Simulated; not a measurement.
# La2Sb2B2, PBE: a self-consistent calculation at fixed positions

Program: an electronic-structure code (development build), plane waves with its own PAW datasets. The cell is a known structure type with other elements put in, at an estimated volume, with no exact symmetry. It was generated, and needn't be a real material.

## Input

Lengths are in Å, energies in eV and positions fractional. Keys for the starting density, mixing and convergence are left out.

```yaml
crystal:
  lattice:
    - [3.84410026, 0.02431863, -0.03823809]
    - [0.02431863, 3.98138599, 0.04157975]
    - [-0.07793996, 0.08475201, 7.91285553]
  atoms:
    - { symbol: La, position: [0.014178, 0.490831, 0.287042] }
    - { symbol: La, position: [0.474428, 0.013719, 0.705854] }
    - { symbol: Sb, position: [0.968468, 0.990811, 0.002818] }
    - { symbol: Sb, position: [0.550175, 0.501932, 0.988413] }
    - { symbol: B, position: [0.005436, 0.499181, 0.656104] }
    - { symbol: B, position: [0.493465, 0.956716, 0.357631] }
kpoints:
  mp_grid: { grid: [5, 5, 3], shift: [0.5, 0.0, 0.5] }
magnetization:
  spin_polarized: false
scf:
  occupations: { method: fermi_dirac }
  lower_state_search: "off"
hamiltonian:
  pseudopotentials: { kind: paw }
  xc: pbe
basis:
  ecutwfc: 420
```

## Result

- Free energy: -25776.3150 eV per cell, -4296.0525 eV per atom (its zero depends on the PAW datasets)
- Energy extrapolated to zero smearing: -25776.2326 eV per cell
- Valence electrons: 58
- k-points at the start of the run: 38
- Spin: not polarised

Electrons near each atom are the smooth valence density's integral over a sphere (radii in Å: La 1.40, Sb 1.40, B 1.15). The spheres may overlap, only waves up to 11 Å⁻¹ are summed, and the values aren't ionic charges.

| Atom | Electrons |
|---|---|
| La 1 | 8.44 |
| La 2 | 8.47 |
| Sb 3 | 13.59 |
| Sb 4 | 13.59 |
| B 5 | 2.34 |
| B 6 | 2.34 |

Long-wave Fourier components of the smooth valence density, as its integral over the cell times exp(-iG·r), in electrons:

| h k l | d, Å | Re | Im |
|---|---|---|---|
| 0 0 1 | 7.910 | 19.4 | 0.79 |
| 0 1 0 | 3.981 | -0.08 | 0.42 |
| 0 0 2 | 3.955 | 9.78 | 0.80 |
| 1 0 0 | 3.843 | 0.35 | 3.79 |
| 0 1 1 | 3.587 | 0.23 | 7.20 |
| 0 1 -1 | 3.526 | -0.81 | -5.82 |
| 1 0 -1 | 3.484 | 0.49 | 13.4 |
| 1 0 1 | 3.430 | 0.79 | -2.43 |
| 0 1 2 | 2.836 | 0.04 | -1.76 |
| 1 0 -2 | 2.784 | 0.41 | 5.28 |
| 1 1 0 | 2.783 | 6.92 | -1.05 |
| 0 1 -2 | 2.776 | 0.80 | 3.60 |
| 1 -1 0 | 2.747 | 7.32 | -1.33 |
| 1 0 2 | 2.729 | -0.47 | 4.53 |

This state isn't known to be the ground state.
